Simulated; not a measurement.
# Ga2CaAl2F6MnRb2Na, PBE: a self-consistent calculation at fixed positions

Program: an electronic-structure code (development build), plane waves with its own PAW datasets. The cell is a stack of two films. It was generated, and needn't be a real material.

## Input

Lengths are in Å, energies in eV and positions fractional. Keys for the starting density, mixing and convergence are left out.

```yaml
crystal:
  lattice:
    - [6.031011, -0.025645, 0.020828]
    - [-0.026146, 6.169439, -0.052078]
    - [0.025644, -0.062893, 7.540288]
  atoms:
    - { symbol: Ga, position: [0.177047, 0.97289, 0.278284] }
    - { symbol: Ga, position: [0.14425, 0.30601, 0.11444] }
    - { symbol: Ca, position: [0.66864, 0.163326, 0.198201] }
    - { symbol: Al, position: [0.434437, 0.643687, 0.188279] }
    - { symbol: Al, position: [0.901145, 0.637046, 0.173456] }
    - { symbol: F, position: [0.587321, 0.329786, 0.594469] }
    - { symbol: F, position: [0.075898, 0.821118, 0.545214] }
    - { symbol: Mn, position: [0.596634, 0.323572, 0.835779] }
    - { symbol: Rb, position: [0.088938, 0.29721, 0.543508] }
    - { symbol: Rb, position: [0.58336, 0.817232, 0.566968] }
    - { symbol: F, position: [0.79632, 0.521093, 0.835022] }
    - { symbol: F, position: [0.815759, 0.118075, 0.835984] }
    - { symbol: F, position: [0.348413, 0.12617, 0.854363] }
    - { symbol: F, position: [0.3582, 0.528544, 0.846864] }
    - { symbol: Na, position: [0.090939, 0.827414, 0.803667] }
kpoints:
  mp_grid: { grid: [3, 3, 3], shift: [0.0, 0.0, 0.0] }
magnetization:
  spin_polarized: false
scf:
  occupations: { method: fermi_dirac }
  lower_state_search: "off"
hamiltonian:
  pseudopotentials: { kind: paw }
  xc: pbe
basis:
  ecutwfc: 420
```

## Result

- Free energy: -27231.4490 eV per cell, -1815.4299 eV per atom (its zero depends on the PAW datasets)
- Energy extrapolated to zero smearing: -27231.2018 eV per cell
- Valence electrons: 126
- k-points at the start of the run: 14
- Spin: not polarised

Electrons near each atom are the smooth valence density's integral over a sphere (radii in Å: Ga 1.40, Ca 1.40, Al 1.40, F 0.96, Mn 1.40, Rb 1.40, Na 1.40). The spheres may overlap, only waves up to 11 Å⁻¹ are summed, and the values aren't ionic charges.

| Atom | Electrons |
|---|---|
| Ga 1 | 12.04 |
| Ga 2 | 11.96 |
| Ca 3 | 8.42 |
| Al 4 | 1.87 |
| Al 5 | 1.90 |
| F 6 | 6.72 |
| F 7 | 6.69 |
| Mn 8 | 16.11 |
| Rb 9 | 7.51 |
| Rb 10 | 7.48 |
| F 11 | 6.77 |
| F 12 | 6.72 |
| F 13 | 6.69 |
| F 14 | 6.69 |
| Na 15 | 8.51 |

Long-wave Fourier components of the smooth valence density, as its integral over the cell times exp(-iG·r), in electrons:

| h k l | d, Å | Re | Im |
|---|---|---|---|
| 0 0 1 | 7.539 | 10.0 | 20.8 |
| 0 1 0 | 6.169 | 3.98 | -25.1 |
| 1 0 0 | 6.031 | 0.62 | -6.85 |
| 0 1 -1 | 4.814 | -9.22 | -2.16 |
| 0 1 1 | 4.736 | -7.51 | -31.8 |
| 1 0 1 | 4.725 | -18.2 | -12.7 |
| 1 0 -1 | 4.694 | 11.2 | 13.4 |
| 1 -1 0 | 4.330 | 2.15 | -22.5 |
| 1 1 0 | 4.294 | 19.7 | 3.00 |
| 1 -1 1 | 3.782 | 14.8 | -0.95 |
| 0 0 2 | 3.770 | -20.2 | 8.90 |
| 1 1 -1 | 3.743 | 12.7 | -10.0 |
| 1 -1 -1 | 3.728 | -15.2 | 1.63 |
| 1 1 1 | 3.720 | -14.1 | 20.3 |

This state isn't known to be the ground state.
